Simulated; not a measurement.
# Ti2N2Br2Li2S2H2, PBE: a self-consistent calculation at fixed positions

Program: an electronic-structure code (development build), plane waves with its own PAW datasets. The cell is a stack of two films. It was generated, and needn't be a real material.

## Input

Lengths are in Å, energies in eV and positions fractional. Keys for the starting density, mixing and convergence are left out.

```yaml
crystal:
  lattice:
    - [8.434567, 0.088381, -0.136976]
    - [0.018826, 3.443068, -0.060999]
    - [-0.11956, -0.121375, 7.217029]
  atoms:
    - { symbol: Ti, position: [0.614796, 0.923099, 0.161398] }
    - { symbol: Ti, position: [0.396802, 0.391445, 0.334412] }
    - { symbol: "N", position: [0.512324, 0.403836, 0.096594] }
    - { symbol: "N", position: [0.50323, 0.895565, 0.408847] }
    - { symbol: Br, position: [0.824885, 0.394697, 0.288507] }
    - { symbol: Br, position: [0.194317, 0.909814, 0.208418] }
    - { symbol: Li, position: [0.861524, 0.381096, 0.620958] }
    - { symbol: Li, position: [0.226588, 0.398901, 0.817791] }
    - { symbol: S, position: [0.399305, 0.879486, 0.947409] }
    - { symbol: S, position: [0.90356, 0.371349, 0.937839] }
    - { symbol: H, position: [0.898603, 0.056792, 0.954399] }
    - { symbol: H, position: [0.593974, 0.879632, 0.656754] }
kpoints:
  mp_grid: { grid: [2, 5, 3], shift: [0.0, 0.5, 0.5] }
magnetization:
  spin_polarized: false
scf:
  occupations: { method: fermi_dirac }
  lower_state_search: "off"
hamiltonian:
  pseudopotentials: { kind: paw }
  xc: pbe
basis:
  ecutwfc: 420
```

## Result

- Free energy: -13579.8942 eV per cell, -1131.6579 eV per atom (its zero depends on the PAW datasets)
- Energy extrapolated to zero smearing: -13579.8106 eV per cell
- Valence electrons: 68
- k-points at the start of the run: 16
- Spin: not polarised

Electrons near each atom are the smooth valence density's integral over a sphere (radii in Å: Ti 1.40, N 1.02, Br 1.40, Li 1.40, S 1.32, H 0.66). The spheres may overlap, only waves up to 11 Å⁻¹ are summed, and the values aren't ionic charges.

| Atom | Electrons |
|---|---|
| Ti 1 | 11.58 |
| Ti 2 | 11.42 |
| N 3 | 4.91 |
| N 4 | 4.81 |
| Br 5 | 6.25 |
| Br 6 | 6.20 |
| Li 7 | 2.71 |
| Li 8 | 2.61 |
| S 9 | 5.35 |
| S 10 | 5.79 |
| H 11 | 1.07 |
| H 12 | 0.45 |

Long-wave Fourier components of the smooth valence density, as its integral over the cell times exp(-iG·r), in electrons:

| h k l | d, Å | Re | Im |
|---|---|---|---|
| 1 0 0 | 8.431 | -19.6 | 1.27 |
| 0 0 1 | 7.211 | 9.69 | -26.4 |
| 1 0 -1 | 5.570 | -0.31 | -13.4 |
| 1 0 1 | 5.394 | 0.79 | 17.1 |
| 2 0 0 | 4.215 | 6.84 | 8.71 |
| 2 0 -1 | 3.692 | 3.56 | -1.59 |
| 0 0 2 | 3.606 | -7.54 | 3.80 |
| 2 0 1 | 3.589 | -2.07 | -7.70 |
| 0 1 0 | 3.441 | -0.86 | -4.03 |
| 1 0 -2 | 3.355 | -7.81 | 1.36 |
| 1 0 2 | 3.277 | 9.86 | 1.77 |
| 1 1 0 | 3.203 | -4.37 | -2.86 |
| 1 -1 0 | 3.169 | -5.48 | 5.81 |
| 0 1 -1 | 3.148 | 3.12 | 3.90 |

This state isn't known to be the ground state.
